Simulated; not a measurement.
# Si2Ti6B, PBE: a self-consistent calculation at fixed positions

Program: an electronic-structure code (development build), plane waves with its own PAW datasets. The cell is strained, with displaced atoms. It was generated, and needn't be a real material.

## Input

Lengths are in Å, energies in eV and positions fractional. Keys for the starting density, mixing and convergence are left out.

```yaml
crystal:
  lattice:
    - [3.348231, 5.81392, -0.039318]
    - [-3.314486, 5.794437, 0.009406]
    - [-0.02391, -0.008475, 3.28577]
  atoms:
    - { symbol: Si, position: [0.334742, 0.330562, 0.508957] }
    - { symbol: Si, position: [0.656938, 0.673776, 0.487056] }
    - { symbol: Ti, position: [0.605321, 0.391071, 0.975947] }
    - { symbol: Ti, position: [0.391451, 0.999799, 0.985293] }
    - { symbol: Ti, position: [0.003989, 0.592034, 0.006329] }
    - { symbol: Ti, position: [0.23085, 0.763219, 0.507976] }
    - { symbol: Ti, position: [0.751671, 0.006389, 0.497928] }
    - { symbol: Ti, position: [0.99392, 0.250794, 0.501715] }
    - { symbol: B, position: [0.976962, 0.01262, 0.000699] }
kpoints:
  mp_grid: { grid: [3, 3, 6], shift: [0.5, 0.0, 0.5] }
magnetization:
  spin_polarized: false
scf:
  occupations: { method: fermi_dirac }
  lower_state_search: "off"
hamiltonian:
  pseudopotentials: { kind: paw }
  xc: pbe
basis:
  ecutwfc: 420
```

## Result

- Free energy: -16431.2705 eV per cell, -1825.6967 eV per atom (its zero depends on the PAW datasets)
- Energy extrapolated to zero smearing: -16431.1624 eV per cell
- Valence electrons: 83
- k-points at the start of the run: 27
- Spin: not polarised

Electrons near each atom are the smooth valence density's integral over a sphere (radii in Å: Si 1.40, Ti 1.40, B 1.15). The spheres may overlap, only waves up to 11 Å⁻¹ are summed, and the values aren't ionic charges.

| Atom | Electrons |
|---|---|
| Si 1 | 3.79 |
| Si 2 | 3.72 |
| Ti 3 | 11.10 |
| Ti 4 | 11.08 |
| Ti 5 | 11.06 |
| Ti 6 | 11.16 |
| Ti 7 | 11.27 |
| Ti 8 | 11.22 |
| B 9 | 2.96 |

Long-wave Fourier components of the smooth valence density, as its integral over the cell times exp(-iG·r), in electrons:

| h k l | d, Å | Re | Im |
|---|---|---|---|
| 1 1 0 | 5.804 | 4.61 | 0.08 |
| 1 0 0 | 5.793 | 5.22 | 0.33 |
| 0 1 0 | 5.764 | 4.55 | -1.50 |
| 2 1 0 | 3.354 | -12.7 | 2.43 |
| 1 2 0 | 3.338 | -11.4 | -1.97 |
| 1 -1 0 | 3.331 | -14.9 | -2.16 |
| 0 0 1 | 3.285 | -1.37 | 1.95 |
| 2 2 0 | 2.902 | 4.34 | 1.60 |
| 2 0 0 | 2.896 | 3.81 | -0.93 |
| 0 2 0 | 2.882 | 4.60 | 0.96 |
| 1 0 -1 | 2.877 | -9.84 | 1.09 |
| 0 1 1 | 2.867 | -8.94 | -0.34 |
| 1 1 -1 | 2.865 | -10.2 | -1.59 |
| 1 1 1 | 2.853 | -9.00 | 0.71 |

This state isn't known to be the ground state.
